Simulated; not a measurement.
# Sr2MoFeO6, PBEsol: a self-consistent calculation at fixed positions

Program: an electronic-structure code (development build), plane waves with its own PAW datasets. The cell is strained, with displaced atoms. It was generated, and needn't be a real material.

## Input

Lengths are in Å, energies in eV and positions fractional. Keys for the starting density, mixing and convergence are left out.

```yaml
crystal:
  lattice:
    - [0.008518, 5.56858, -0.009434]
    - [5.561352, 0.008518, 0.014073]
    - [2.77495, 2.795243, -3.946442]
  atoms:
    - { symbol: Sr, position: [0.757469, 0.246023, 0.50487] }
    - { symbol: Sr, position: [0.258404, 0.760709, 0.482941] }
    - { symbol: Mo, position: [0.549971, 0.495729, 0.976079] }
    - { symbol: Fe, position: [0.99111, 0.971043, 0.009017] }
    - { symbol: O, position: [0.218612, 0.228654, 0.516567] }
    - { symbol: O, position: [0.766144, 0.755605, 0.451823] }
    - { symbol: O, position: [0.282685, 0.236308, 0.98577] }
    - { symbol: O, position: [0.276233, 0.77654, 0.950636] }
    - { symbol: O, position: [0.698161, 0.7697, 0.021209] }
    - { symbol: O, position: [0.756592, 0.245979, 0.990274] }
kpoints:
  mp_grid: { grid: [4, 4, 5], shift: [0.5, 0.0, 0.0] }
magnetization:
  spin_polarized: false
scf:
  occupations: { method: fermi_dirac }
  lower_state_search: "off"
hamiltonian:
  pseudopotentials: { kind: paw }
  xc: pbesol
basis:
  ecutwfc: 420
```

## Result

- Free energy: -19702.1223 eV per cell, -1970.2122 eV per atom (its zero depends on the PAW datasets)
- Energy extrapolated to zero smearing: -19702.0606 eV per cell
- Valence electrons: 86
- k-points at the start of the run: 40
- Spin: not polarised

Electrons near each atom are the smooth valence density's integral over a sphere (radii in Å: Sr 1.40, Mo 1.40, Fe 1.40, O 0.95). The spheres may overlap, only waves up to 11 Å⁻¹ are summed, and the values aren't ionic charges.

| Atom | Electrons |
|---|---|
| Sr 1 | 8.06 |
| Sr 2 | 8.07 |
| Mo 3 | 13.33 |
| Fe 4 | 16.91 |
| O 5 | 5.62 |
| O 6 | 5.71 |
| O 7 | 5.63 |
| O 8 | 5.63 |
| O 9 | 5.72 |
| O 10 | 5.75 |

Long-wave Fourier components of the smooth valence density, as the integral over the cell of the density times exp(-iG·r), in electrons:

| h k l | d, Å | Re | Im |
|---|---|---|---|
| 1 0 1 | 4.558 | 1.99 | 1.63 |
| 0 1 0 | 4.558 | 6.64 | 2.09 |
| 1 0 0 | 4.544 | 1.73 | 3.68 |
| 0 1 1 | 4.536 | 6.78 | 0.01 |
| 0 0 1 | 3.949 | 20.1 | 0.91 |
| 1 1 1 | 3.941 | 19.8 | 3.38 |
| 1 -1 0 | 3.929 | 19.0 | -3.37 |
| 1 -1 1 | 2.793 | 17.5 | -4.92 |
| 1 1 0 | 2.791 | 17.2 | -2.63 |
| 1 1 2 | 2.788 | 17.9 | 0.72 |
| 2 0 1 | 2.784 | 17.5 | -2.09 |
| 0 2 1 | 2.781 | 17.3 | 6.47 |
| 1 -1 -1 | 2.777 | 16.3 | -1.20 |
| 0 1 -1 | 2.384 | 2.41 | 2.79 |

This state isn't known to be the ground state. Spin polarisation was switched off, and a magnetic state may lie much lower.
